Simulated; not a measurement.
# O8W2CuLi2, PBE: a self-consistent calculation at fixed positions

Program: an electronic-structure code (development build), plane waves with its own PAW datasets. The cell is disordered. It was generated, and needn't be a real material.

## Input

Lengths are in Å, energies in eV and positions fractional. Keys for the starting density, mixing and convergence are left out.

```yaml
crystal:
  lattice:
    - [4.814882, -0.343937, 0.254242]
    - [-0.651586, 5.841792, 0.086228]
    - [0.272824, 0.333189, 5.426371]
  atoms:
    - { symbol: O, position: [0.930733, 0.070529, 0.799434] }
    - { symbol: O, position: [0.380769, 0.791368, 0.685271] }
    - { symbol: W, position: [0.050721, 0.451864, 0.585979] }
    - { symbol: W, position: [0.467885, 0.798905, 0.237312] }
    - { symbol: Cu, position: [0.618218, 0.314453, 0.225336] }
    - { symbol: O, position: [0.59356, 0.53443, 0.539745] }
    - { symbol: O, position: [0.576042, 0.062968, 0.543808] }
    - { symbol: Li, position: [0.152854, 0.391853, 0.077976] }
    - { symbol: Li, position: [0.988442, 0.982368, 0.414273] }
    - { symbol: O, position: [0.560446, 0.015108, 0.856017] }
    - { symbol: O, position: [0.566708, 0.605153, 0.850586] }
    - { symbol: O, position: [0.078079, 0.826881, 0.880755] }
    - { symbol: O, position: [0.334168, 0.197946, 0.762373] }
kpoints:
  mp_grid: { grid: [4, 3, 4], shift: [0.0, 0.0, 0.5] }
magnetization:
  spin_polarized: false
scf:
  occupations: { method: fermi_dirac }
  lower_state_search: "off"
hamiltonian:
  pseudopotentials: { kind: paw }
  xc: pbe
basis:
  ecutwfc: 420
```

## Result

- Free energy: -32309.6101 eV per cell, -2485.3546 eV per atom (its zero depends on the PAW datasets)
- Energy extrapolated to zero smearing: -32309.4434 eV per cell
- Valence electrons: 101
- k-points at the start of the run: 24
- Spin: not polarised

Electrons near each atom are the smooth valence density's integral over a sphere (radii in Å: O 0.95, W 1.40, Cu 1.40, Li 1.40). The spheres may overlap, only waves up to 11 Å⁻¹ are summed, and the values aren't ionic charges.

| Atom | Electrons |
|---|---|
| O 1 | 5.40 |
| O 2 | 5.44 |
| W 3 | 11.85 |
| W 4 | 11.92 |
| Cu 5 | 18.25 |
| O 6 | 5.47 |
| O 7 | 5.49 |
| Li 8 | 2.87 |
| Li 9 | 2.78 |
| O 10 | 5.48 |
| O 11 | 5.40 |
| O 12 | 5.33 |
| O 13 | 5.41 |

Long-wave Fourier components of the smooth valence density, as its integral over the cell times exp(-iG·r), in electrons:

| h k l | d, Å | Re | Im |
|---|---|---|---|
| 0 1 0 | 5.759 | -2.40 | -5.40 |
| 0 0 1 | 5.396 | -5.89 | 5.71 |
| 1 0 0 | 4.724 | -24.8 | 5.30 |
| 0 1 1 | 4.126 | 0.20 | 10.2 |
| 1 -1 0 | 4.046 | -13.2 | -0.63 |
| 0 1 -1 | 3.773 | 14.3 | -6.00 |
| 1 0 1 | 3.771 | 9.83 | 14.8 |
| 1 0 -1 | 3.371 | -13.2 | -14.3 |
| 1 1 0 | 3.356 | 9.33 | -2.85 |
| 1 -1 1 | 3.291 | -3.33 | 2.21 |
| 1 -1 -1 | 3.186 | 14.7 | -11.5 |
| 1 1 1 | 3.035 | 7.94 | -10.9 |
| 0 2 0 | 2.880 | -2.50 | 10.3 |
| 0 0 2 | 2.698 | -19.4 | -2.59 |

This state isn't known to be the ground state.
